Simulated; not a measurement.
# CoO2H2, a composed functional: a self-consistent calculation at fixed positions

Program: an electronic-structure code (development build), plane waves with its own PAW datasets. The cell matches entry 1548810 of the Crystallography Open Database, at 1.048 times its volume per atom.

## Input

Lengths are in Å, energies in eV and positions fractional. Keys for the starting density, mixing and convergence are left out.

```yaml
crystal:
  lattice:
    - [3.2361189, 0.0, 0.0]
    - [-1.61805945, 2.80256429, 0.0]
    - [0.0, 0.0, 4.72619625]
  atoms:
    - { symbol: Co, position: [0.0, 0.0, 0.0], spin: 3.0 }
    - { symbol: O, position: [0.3333, 0.6667, 0.2246] }
    - { symbol: O, position: [0.6667, 0.3333, 0.7754] }
    - { symbol: H, position: [0.3333, 0.6667, 0.429] }
    - { symbol: H, position: [0.6667, 0.3333, 0.571] }
kpoints:
  mp_grid: { grid: [4, 4, 2], shift: [0, 0, 0] }
magnetization:
  spin_polarized: true
scf:
  occupations: { method: fermi_dirac, width: 0.0155 }
hamiltonian:
  pseudopotentials: { kind: paw }
  xc: { preset: r2scan0, exx: 0.169 }
basis:
  ecutwfc: 500
```

## Result

The hybrid ran on the mesh above. Its free energy and density were then corrected to a 6×6×4 mesh, by adding the change that an r2SCAN run showed between the two meshes.

- Free energy: -6299.3014 eV per cell, -1259.8603 eV per atom (its zero depends on the PAW datasets)
- Valence electrons: 31
- Spin: collinear
- Total spin moment of the cell: about 3.0 μB

Electrons near each atom are the smooth valence density's integral over a sphere (radii in Å: Co 1.39, O 0.95, H 0.66). The spheres may overlap, only waves up to 11 Å⁻¹ are summed, and the values aren't ionic charges. The spin moments are the program's own, from other spheres that don't overlap.

| Atom | Electrons | Spin moment, μB |
|---|---|---|
| Co 1 | 16.13 | 2.69 |
| O 2 | 5.90 | 0.04 |
| O 3 | 5.90 | 0.04 |
| H 4 | 1.05 | 0.00 |
| H 5 | 1.05 | 0.00 |

Long-wave Fourier components of the smooth valence density, as its integral over the cell times exp(-iG·r), in electrons:

| h k l | d, Å | Re | Im |
|---|---|---|---|
| 0 0 1 | 4.726 | 15.1 | 0.00 |
| 0 1 0 | 2.803 | 7.26 | 0.00 |
| 1 0 0 | 2.803 | 7.23 | 0.00 |
| 1 -1 0 | 2.803 | 7.23 | 0.00 |
| 0 1 1 | 2.411 | 17.6 | 0.00 |
| 0 1 -1 | 2.411 | 4.00 | 0.00 |
| 1 0 1 | 2.411 | 3.94 | 0.00 |
| 1 0 -1 | 2.411 | 17.6 | 0.00 |
| 1 -1 1 | 2.411 | 17.6 | 0.00 |
| 1 -1 -1 | 2.411 | 3.94 | 0.00 |
| 0 0 2 | 2.363 | 4.10 | 0.00 |
| 0 1 2 | 1.807 | 12.1 | 0.00 |
| 0 1 -2 | 1.807 | 10.2 | 0.00 |
| 1 0 2 | 1.807 | 10.1 | 0.00 |

This state isn't known to be the ground state. A hybrid can settle in a wrong state on a partly filled d or f shell, so these values are doubtful.
